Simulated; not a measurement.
# Dy4Ge8Ni4, PBE: a self-consistent calculation at fixed positions

Program: an electronic-structure code (development build), plane waves with its own PAW datasets. The cell is strained, with displaced atoms. It was generated, and needn't be a real material.

## Input

Lengths are in Å, energies in eV and positions fractional. Keys for the starting density, mixing and convergence are left out.

```yaml
crystal:
  lattice:
    - [-0.09015, 8.814306, -0.021502]
    - [4.253109, -0.042493, 0.032476]
    - [2.020292, 4.405002, -7.766359]
  atoms:
    - { symbol: Dy, position: [0.698954, 0.204003, 0.579458] }
    - { symbol: Dy, position: [0.286922, 0.796916, 0.415962] }
    - { symbol: Dy, position: [0.291241, 0.021193, 0.995429] }
    - { symbol: Dy, position: [0.716279, 0.001612, 0.001018] }
    - { symbol: Ge, position: [0.911767, 0.442444, 0.169703] }
    - { symbol: Ge, position: [0.08652, 0.573713, 0.827021] }
    - { symbol: Ge, position: [0.587566, 0.566748, 0.842215] }
    - { symbol: Ge, position: [0.420376, 0.448789, 0.169432] }
    - { symbol: Ge, position: [0.348313, 0.198291, 0.621857] }
    - { symbol: Ge, position: [0.039054, 0.179195, 0.624038] }
    - { symbol: Ge, position: [0.656166, 0.82111, 0.375733] }
    - { symbol: Ge, position: [0.96429, 0.805766, 0.384176] }
    - { symbol: Ni, position: [0.58329, 0.349014, 0.302803] }
    - { symbol: Ni, position: [0.108957, 0.32399, 0.302189] }
    - { symbol: Ni, position: [0.429111, 0.659733, 0.685167] }
    - { symbol: Ni, position: [0.886034, 0.652364, 0.701335] }
kpoints:
  mp_grid: { grid: [3, 5, 3], shift: [0.5, 0.5, 0.5] }
magnetization:
  spin_polarized: false
scf:
  occupations: { method: fermi_dirac }
  lower_state_search: "off"
hamiltonian:
  pseudopotentials: { kind: paw }
  xc: pbe
basis:
  ecutwfc: 420
```

## Result

- Free energy: -100135.8980 eV per cell, -6258.4936 eV per atom (its zero depends on the PAW datasets)
- Energy extrapolated to zero smearing: -100134.3171 eV per cell
- Valence electrons: 264
- k-points at the start of the run: 23
- Spin: not polarised

Electrons near each atom are the smooth valence density's integral over a sphere (radii in Å: Dy 1.40, Ge 1.40, Ni 1.38). The spheres may overlap, only waves up to 11 Å⁻¹ are summed, and the values aren't ionic charges.

| Atom | Electrons |
|---|---|
| Dy 1 | 18.01 |
| Dy 2 | 18.04 |
| Dy 3 | 17.86 |
| Dy 4 | 17.87 |
| Ge 5 | 12.82 |
| Ge 6 | 12.80 |
| Ge 7 | 13.24 |
| Ge 8 | 13.25 |
| Ge 9 | 13.11 |
| Ge 10 | 13.06 |
| Ge 11 | 13.10 |
| Ge 12 | 13.08 |
| Ni 13 | 17.93 |
| Ni 14 | 17.84 |
| Ni 15 | 17.87 |
| Ni 16 | 17.90 |

Long-wave Fourier components of the smooth valence density, as its integral over the cell times exp(-iG·r), in electrons:

| h k l | d, Å | Re | Im |
|---|---|---|---|
| 0 0 1 | 7.771 | -30.3 | -0.42 |
| 1 0 1 | 7.682 | -8.98 | 1.55 |
| 1 0 0 | 7.651 | -12.5 | 1.99 |
| 1 0 2 | 4.475 | -6.40 | 2.35 |
| 1 0 -1 | 4.457 | -2.88 | 1.35 |
| 2 0 1 | 4.406 | -29.4 | 3.90 |
| 0 1 0 | 4.118 | -18.3 | -0.94 |
| 0 1 1 | 4.085 | -19.8 | -1.28 |
| 0 0 2 | 3.885 | -22.2 | 0.41 |
| 1 -1 0 | 3.860 | -1.41 | -2.85 |
| 2 0 2 | 3.841 | -1.04 | -3.07 |
| 2 0 0 | 3.825 | 3.57 | -2.80 |
| 1 1 1 | 3.800 | -10.1 | -3.41 |
| 1 -1 1 | 3.479 | 2.02 | -0.36 |

This state isn't known to be the ground state.
